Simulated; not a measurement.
# GeSrO8P2, a composed functional: a self-consistent calculation at fixed positions

Program: an electronic-structure code (development build), plane waves with its own PAW datasets. The cell is a crystal's, with a point defect. It was generated, and needn't be a real material.

## Input

Lengths are in Å, energies in eV and positions fractional. Keys for the starting density, mixing and convergence are left out.

```yaml
crystal:
  lattice:
    - [3.990718, 2.57781, 0.089481]
    - [3.965265, -2.538323, 0.043006]
    - [0.403559, -0.064617, -7.576776]
  atoms:
    - { symbol: Ge, position: [0.002471, 0.004806, 0.001812] }
    - { symbol: Sr, position: [0.992029, 0.024312, 0.500699] }
    - { symbol: O, position: [0.368442, 0.350539, 0.79302] }
    - { symbol: P, position: [0.619857, 0.629693, 0.20302] }
    - { symbol: O, position: [0.235849, 0.239502, 0.952279] }
    - { symbol: O, position: [0.773489, 0.770358, 0.04456] }
    - { symbol: O, position: [0.304712, 0.300111, 0.610922] }
    - { symbol: O, position: [0.686949, 0.695714, 0.389039] }
    - { symbol: P, position: [0.734435, 0.223937, 0.807412] }
    - { symbol: O, position: [0.759918, 0.285098, 0.183732] }
    - { symbol: O, position: [0.282642, 0.766178, 0.183113] }
    - { symbol: O, position: [0.245282, 0.72266, 0.81614] }
kpoints:
  mp_grid: { grid: [4, 4, 3], shift: [0.0, 0.0, 0.0] }
magnetization:
  spin_polarized: false
scf:
  occupations: { method: fermi_dirac }
  lower_state_search: "off"
hamiltonian:
  pseudopotentials: { kind: paw }
  xc: { exchange: { pbe: 0.87, rpw86: 0.13 }, correlation: lyp }
basis:
  ecutwfc: 420
```

## Result

- Free energy: -13903.3305 eV per cell, -1158.6109 eV per atom (its zero depends on the PAW datasets)
- Energy extrapolated to zero smearing: -13903.2901 eV per cell
- Valence electrons: 82
- k-points at the start of the run: 26
- Spin: not polarised

Electrons near each atom are the smooth valence density's integral over a sphere (radii in Å: Ge 1.40, Sr 1.40, O 0.95, P 1.39). The spheres may overlap, only waves up to 11 Å⁻¹ are summed, and the values aren't ionic charges.

| Atom | Electrons |
|---|---|
| Ge 1 | 14.51 |
| Sr 2 | 8.05 |
| O 3 | 5.90 |
| P 4 | 10.00 |
| O 5 | 5.64 |
| O 6 | 5.87 |
| O 7 | 5.59 |
| O 8 | 5.88 |
| P 9 | 5.98 |
| O 10 | 6.01 |
| O 11 | 6.03 |
| O 12 | 5.58 |

Long-wave Fourier components of the smooth valence density, as the integral over the cell of the density times exp(-iG·r), in electrons:

| h k l | d, Å | Re | Im |
|---|---|---|---|
| 0 0 1 | 7.582 | 17.7 | 0.14 |
| 1 0 0 | 4.323 | 8.98 | -3.41 |
| 0 1 0 | 4.281 | 9.41 | -0.79 |
| 1 1 0 | 3.976 | 15.6 | -0.05 |
| 0 0 2 | 3.791 | 8.72 | -1.12 |
| 0 1 1 | 3.784 | 18.7 | 0.27 |
| 1 0 1 | 3.764 | 22.8 | -2.61 |
| 1 0 -1 | 3.748 | -8.65 | -1.18 |
| 0 1 -1 | 3.674 | -5.18 | 2.15 |
| 1 1 1 | 3.575 | -5.93 | -2.06 |
| 1 1 -1 | 3.469 | 21.0 | 4.14 |
| 0 1 2 | 2.888 | 13.9 | -1.72 |
| 1 0 2 | 2.857 | 18.2 | 2.67 |
| 1 0 -2 | 2.843 | 16.6 | 4.39 |

This state isn't known to be the ground state.
